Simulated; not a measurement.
# CuO2Ca2Cl2, r2SCAN: a self-consistent calculation at fixed positions

Program: an electronic-structure code (development build), plane waves with its own PAW datasets. The cell matches entry 2002174 of the Crystallography Open Database, at 1.032 times its volume per atom.

## Input

Lengths are in Å, energies in eV and positions fractional. Keys for the starting density, mixing and convergence are left out.

```yaml
crystal:
  lattice:
    - [0.0, 3.906383, 0.0]
    - [3.906383, 0.0, 0.0]
    - [1.953191, 1.953191, -7.565711]
  atoms:
    - { symbol: Cu, position: [0.0, 0.0, 0.0] }
    - { symbol: O, position: [0.5, 0.0, 0.0] }
    - { symbol: O, position: [0.0, 0.5, 0.0] }
    - { symbol: Ca, position: [0.3957, 0.3957, 0.2086] }
    - { symbol: Ca, position: [0.6043, 0.6043, 0.7914] }
    - { symbol: Cl, position: [0.1826, 0.1826, 0.6348] }
    - { symbol: Cl, position: [0.8174, 0.8174, 0.3652] }
kpoints:
  mp_grid: { grid: [5, 5, 3], shift: [0.5, 0.5, 0.0] }
magnetization:
  spin_polarized: false
scf:
  occupations: { method: cold, width: 0.129 }
  lower_state_search: "off"
hamiltonian:
  pseudopotentials: { kind: paw }
  xc: r2scan
basis:
  ecutwfc: 500
```

## Result

- Free energy: -13589.8007 eV per cell, -1941.4001 eV per atom (its zero depends on the PAW datasets)
- Energy extrapolated to zero smearing: -13589.8033 eV per cell
- Valence electrons: 65
- k-points at the start of the run: 24
- Spin: not polarised

Electrons near each atom are the smooth valence density's integral over a sphere (radii in Å: Cu 1.40, O 0.95, Ca 1.40, Cl 1.28). The spheres may overlap, only waves up to 11 Å⁻¹ are summed, and the values aren't ionic charges.

| Atom | Electrons |
|---|---|
| Cu 1 | 19.14 |
| O 2 | 5.72 |
| O 3 | 5.72 |
| Ca 4 | 8.42 |
| Ca 5 | 8.42 |
| Cl 6 | 6.26 |
| Cl 7 | 6.26 |

Long-wave Fourier components of the smooth valence density, as its integral over the cell times exp(-iG·r), in electrons:

| h k l | d, Å | Re | Im |
|---|---|---|---|
| 0 0 1 | 7.566 | 25.8 | 0.00 |
| 0 0 2 | 3.783 | 13.5 | 0.00 |
| 0 1 0 | 3.782 | 9.10 | 0.00 |
| 0 1 1 | 3.782 | 9.10 | 0.00 |
| 1 0 0 | 3.782 | 9.10 | 0.00 |
| 1 0 1 | 3.782 | 9.10 | 0.00 |
| 0 1 2 | 3.088 | 11.9 | 0.00 |
| 0 1 -1 | 3.088 | 11.9 | 0.00 |
| 1 0 2 | 3.088 | 11.9 | 0.00 |
| 1 0 -1 | 3.088 | 11.9 | 0.00 |
| 1 1 1 | 2.762 | 22.0 | 0.00 |
| 1 -1 0 | 2.762 | 22.0 | 0.00 |
| 1 1 0 | 2.595 | 4.24 | 0.00 |
| 1 1 2 | 2.595 | 4.24 | 0.00 |

This state isn't known to be the ground state.
